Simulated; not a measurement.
# MoP2Mn2, PBEsol with spin-orbit coupling: a self-consistent calculation at fixed positions

Program: an electronic-structure code (development build), plane waves with its own PAW datasets. The cell is a known structure type with other elements put in, then strained and with its atoms displaced. It was generated, and needn't be a real material.

## Input

Lengths are in Å, energies in eV and positions fractional. Keys for the starting density, mixing and convergence are left out.

```yaml
crystal:
  lattice:
    - [-0.005069, 3.766108, 5.7e-05]
    - [3.750096, -0.005069, -0.005231]
    - [1.880976, 1.880427, -6.095409]
  atoms:
    - { symbol: Mo, position: [0.035034, 0.025471, 0.989594] }
    - { symbol: P, position: [0.337907, 0.355792, 0.276519] }
    - { symbol: P, position: [0.660205, 0.655369, 0.701479] }
    - { symbol: Mn, position: [0.760879, 0.268547, 0.493136] }
    - { symbol: Mn, position: [0.289031, 0.751097, 0.477348] }
kpoints:
  mp_grid: { grid: [5, 5, 3], shift: [0.5, 0.5, 0.0] }
magnetization:
  noncollinear: true
  spin_orbit: true
scf:
  occupations: { method: gaussian, width: 0.0714 }
hamiltonian:
  pseudopotentials: { kind: paw_fr }
  xc: pbesol
basis:
  ecutwfc: 420
```

## Result

- Free energy: -14113.6569 eV per cell, -2822.7314 eV per atom (its zero depends on the PAW datasets)
- Energy extrapolated to zero smearing: -14113.6387 eV per cell
- Valence electrons: 54
- k-points at the start of the run: 38
- Spin: spinor wavefunctions, with every site's spin moment under 0.01 μB

Electrons near each atom are the smooth valence density's integral over a sphere (radii in Å: Mo 1.40, P 1.39, Mn 1.40). The spheres may overlap, only waves up to 11 Å⁻¹ are summed, and the values aren't ionic charges.

| Atom | Electrons |
|---|---|
| Mo 1 | 11.98 |
| P 2 | 4.87 |
| P 3 | 4.79 |
| Mn 4 | 15.06 |
| Mn 5 | 15.04 |

Long-wave Fourier components of the smooth valence density, as its integral over the cell times exp(-iG·r), in electrons:

| h k l | d, Å | Re | Im |
|---|---|---|---|
| 0 0 1 | 6.093 | -17.0 | -1.87 |
| 1 0 0 | 3.598 | 4.18 | -1.68 |
| 1 0 1 | 3.598 | 6.35 | -1.72 |
| 0 1 1 | 3.587 | 8.19 | -0.89 |
| 0 1 0 | 3.581 | 4.72 | -1.26 |
| 0 0 2 | 3.046 | 25.2 | 4.45 |
| 1 0 -1 | 2.762 | 12.0 | -2.78 |
| 1 0 2 | 2.762 | 9.59 | -0.25 |
| 0 1 2 | 2.759 | 6.45 | -0.33 |
| 0 1 -1 | 2.752 | 9.45 | -1.83 |
| 1 -1 0 | 2.661 | -9.73 | 1.54 |
| 1 1 1 | 2.654 | -10.2 | 0.47 |
| 1 -1 -1 | 2.440 | 22.5 | -4.03 |
| 1 -1 1 | 2.437 | 23.4 | -0.07 |

A later search on this cell and these settings reached a state 127 meV per atom lower, so the state above isn't the ground state.
